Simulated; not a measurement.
# Li4Br4, a composed functional: a self-consistent calculation at fixed positions

Program: an electronic-structure code (development build), plane waves with its own PAW datasets. The cell is a known structure type with other elements put in, at an estimated volume, with no exact symmetry. It was generated, and needn't be a real material.

## Input

Lengths are in Å, energies in eV and positions fractional. Keys for the starting density, mixing and convergence are left out.

```yaml
crystal:
  lattice:
    - [3.75377428, -0.03590384, -0.00554867]
    - [-0.06156554, 6.45192577, -0.03723693]
    - [-0.0655477, -0.03601149, 6.35837618]
  atoms:
    - { symbol: Li, position: [0.117581, 0.502598, 0.461184] }
    - { symbol: Li, position: [0.625242, 0.004784, 0.459582] }
    - { symbol: Li, position: [0.128891, 0.50136, 0.954816] }
    - { symbol: Li, position: [0.641652, 0.99997, 0.961647] }
    - { symbol: Br, position: [0.127537, 0.160899, 0.70674] }
    - { symbol: Br, position: [0.631996, 0.666239, 0.709821] }
    - { symbol: Br, position: [0.132952, 0.833718, 0.211564] }
    - { symbol: Br, position: [0.62817, 0.32835, 0.215206] }
kpoints:
  mp_grid: { grid: [5, 3, 3], shift: [0.5, 0.0, 0.5] }
magnetization:
  spin_polarized: false
scf:
  occupations: { method: fermi_dirac }
  lower_state_search: "off"
hamiltonian:
  pseudopotentials: { kind: paw }
  xc: { exchange: rpw86, correlation: lda }
basis:
  ecutwfc: 420
```

## Result

- Free energy: -12277.5266 eV per cell, -1534.6908 eV per atom (its zero depends on the PAW datasets)
- Energy extrapolated to zero smearing: -12277.5266 eV per cell
- Valence electrons: 40
- k-points at the start of the run: 23
- Spin: not polarised

Electrons near each atom are the smooth valence density's integral over a sphere (radii in Å: Li 1.40, Br 1.40). The spheres may overlap, only waves up to 11 Å⁻¹ are summed, and the values aren't ionic charges.

| Atom | Electrons |
|---|---|
| Li 1 | 2.65 |
| Li 2 | 2.68 |
| Li 3 | 2.61 |
| Li 4 | 2.64 |
| Br 5 | 6.21 |
| Br 6 | 6.21 |
| Br 7 | 6.21 |
| Br 8 | 6.21 |

Long-wave Fourier components of the smooth valence density, as its integral over the cell times exp(-iG·r), in electrons:

| h k l | d, Å | Re | Im |
|---|---|---|---|
| 0 1 0 | 6.451 | 0.34 | -0.01 |
| 0 0 1 | 6.358 | -0.39 | -0.03 |
| 0 1 -1 | 4.555 | 0.25 | 0.31 |
| 0 1 1 | 4.502 | -0.18 | 0.07 |
| 1 0 0 | 3.753 | 0.19 | 0.18 |
| 1 -1 0 | 3.271 | -0.79 | 0.38 |
| 1 0 -1 | 3.249 | 0.07 | -0.21 |
| 0 2 0 | 3.225 | 0.98 | -0.44 |
| 1 1 0 | 3.217 | -0.50 | 0.73 |
| 1 0 1 | 3.215 | -0.06 | 0.23 |
| 0 0 2 | 3.179 | -4.94 | -2.48 |
| 1 -1 -1 | 2.914 | 4.86 | -8.19 |
| 1 -1 1 | 2.904 | -7.81 | 5.64 |
| 0 2 -1 | 2.890 | -9.14 | 2.06 |

This state isn't known to be the ground state.
